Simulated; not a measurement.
# HgC4F6, PBE: a self-consistent calculation at fixed positions

Program: an electronic-structure code (development build), plane waves with its own PAW datasets. The cell is disordered. It was generated, and needn't be a real material.

## Input

Lengths are in Å, energies in eV and positions fractional. Keys for the starting density, mixing and convergence are left out.

```yaml
crystal:
  lattice:
    - [6.350648, 0.366714, 1.153294]
    - [-0.894158, 4.582092, 0.380945]
    - [0.659103, 0.17769, 5.578692]
  atoms:
    - { symbol: Hg, position: [0.713657, 0.521741, 0.953893] }
    - { symbol: C, position: [0.525119, 0.741309, 0.563163] }
    - { symbol: C, position: [0.259139, 0.144399, 0.002326] }
    - { symbol: F, position: [0.507632, 0.963351, 0.183466] }
    - { symbol: F, position: [0.860108, 0.056094, 0.184355] }
    - { symbol: C, position: [0.215571, 0.452519, 0.352719] }
    - { symbol: C, position: [0.836469, 0.080969, 0.607659] }
    - { symbol: F, position: [0.16653, 0.524005, 0.773162] }
    - { symbol: F, position: [0.871044, 0.621277, 0.362519] }
    - { symbol: F, position: [0.174642, 0.930076, 0.432854] }
    - { symbol: F, position: [0.436549, 0.22223, 0.564204] }
kpoints:
  mp_grid: { grid: [3, 4, 4], shift: [0.5, 0.5, 0.0] }
magnetization:
  spin_polarized: false
scf:
  occupations: { method: fermi_dirac }
  lower_state_search: "off"
hamiltonian:
  pseudopotentials: { kind: paw }
  xc: pbe
basis:
  ecutwfc: 420
```

## Result

- Free energy: -19631.2599 eV per cell, -1784.6600 eV per atom (its zero depends on the PAW datasets)
- Energy extrapolated to zero smearing: -19631.1490 eV per cell
- Valence electrons: 78
- k-points at the start of the run: 24
- Spin: not polarised

Electrons near each atom are the smooth valence density's integral over a sphere (radii in Å: Hg 1.40, C 1.06, F 0.96). The spheres may overlap, only waves up to 11 Å⁻¹ are summed, and the values aren't ionic charges.

| Atom | Electrons |
|---|---|
| Hg 1 | 18.19 |
| C 2 | 2.69 |
| C 3 | 2.69 |
| F 4 | 6.50 |
| F 5 | 6.47 |
| C 6 | 2.69 |
| C 7 | 2.74 |
| F 8 | 6.48 |
| F 9 | 6.49 |
| F 10 | 6.46 |
| F 11 | 6.47 |

Long-wave Fourier components of the smooth valence density, as its integral over the cell times exp(-iG·r), in electrons:

| h k l | d, Å | Re | Im |
|---|---|---|---|
| 1 0 0 | 6.108 | -2.52 | 9.92 |
| 0 0 1 | 5.326 | 2.14 | -5.07 |
| 1 0 1 | 4.815 | 0.62 | 13.9 |
| 0 1 0 | 4.612 | -6.38 | 1.57 |
| 1 -1 0 | 3.981 | 2.04 | -13.9 |
| 0 1 1 | 3.736 | -8.11 | -16.4 |
| 1 0 -1 | 3.514 | -7.08 | 18.2 |
| 1 1 0 | 3.439 | -7.12 | -5.87 |
| 1 -1 1 | 3.333 | 2.92 | 0.58 |
| 1 1 1 | 3.329 | -0.96 | -11.4 |
| 0 1 -1 | 3.281 | -14.2 | 14.6 |
| 2 0 1 | 3.092 | -1.74 | -12.8 |
| 1 -1 -1 | 3.062 | 1.64 | -1.93 |
| 2 0 0 | 3.054 | -12.1 | -0.04 |

This state isn't known to be the ground state.
